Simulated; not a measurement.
# F3RbCa, a composed functional: a self-consistent calculation at fixed positions

Program: an electronic-structure code (development build), plane waves with its own PAW datasets. The cell is strained, with displaced atoms. It was generated, and needn't be a real material.

## Input

Lengths are in Å, energies in eV and positions fractional. Keys for the starting density, mixing and convergence are left out.

```yaml
crystal:
  lattice:
    - [4.519127, 0.081842, -0.018133]
    - [0.081842, 4.533682, 0.016852]
    - [-0.018133, 0.016852, 4.502094]
  atoms:
    - { symbol: F, position: [0.980062, 0.500442, 0.502948] }
    - { symbol: F, position: [0.495406, 0.012306, 0.504189] }
    - { symbol: F, position: [0.499151, 0.494925, 0.0108] }
    - { symbol: Rb, position: [0.996241, 0.989399, 0.990394] }
    - { symbol: Ca, position: [0.507029, 0.504254, 0.507179] }
kpoints:
  mp_grid: { grid: [4, 4, 4], shift: [0.5, 0.5, 0.5] }
magnetization:
  spin_polarized: false
scf:
  occupations: { method: fermi_dirac }
  lower_state_search: "off"
hamiltonian:
  pseudopotentials: { kind: paw }
  xc: { exchange: r2scan, correlation: pbe }
basis:
  ecutwfc: 500
```

## Result

- Free energy: -7538.3774 eV per cell, -1507.6755 eV per atom (its zero depends on the PAW datasets)
- Energy extrapolated to zero smearing: -7538.3774 eV per cell
- Valence electrons: 40
- k-points at the start of the run: 32
- Spin: not polarised

Electrons near each atom are the smooth valence density's integral over a sphere (radii in Å: F 0.96, Rb 1.40, Ca 1.40). The spheres may overlap, only waves up to 11 Å⁻¹ are summed, and the values aren't ionic charges.

| Atom | Electrons |
|---|---|
| F 1 | 6.76 |
| F 2 | 6.76 |
| F 3 | 6.76 |
| Rb 4 | 7.46 |
| Ca 5 | 8.62 |

Long-wave Fourier components of the smooth valence density, as the integral over the cell of the density times exp(-iG·r), in electrons:

| h k l | d, Å | Re | Im |
|---|---|---|---|
| 0 1 0 | 4.531 | -7.72 | -0.10 |
| 1 0 0 | 4.517 | -7.74 | 1.06 |
| 0 0 1 | 4.502 | -7.70 | 0.54 |
| 1 1 0 | 3.259 | 4.79 | -0.23 |
| 0 1 1 | 3.206 | 4.66 | 0.83 |
| 1 0 -1 | 3.202 | 4.74 | -1.10 |
| 0 1 -1 | 3.182 | 4.67 | -0.05 |
| 1 0 1 | 3.175 | 4.63 | -0.39 |
| 1 -1 0 | 3.143 | 4.63 | -1.79 |
| 1 1 -1 | 2.640 | 13.9 | 1.39 |
| 1 1 1 | 2.639 | 13.9 | 1.10 |
| 1 -1 -1 | 2.590 | 13.6 | 1.14 |
| 1 -1 1 | 2.564 | 13.5 | 0.84 |
| 0 2 0 | 2.266 | 20.5 | -0.34 |

This state isn't known to be the ground state.
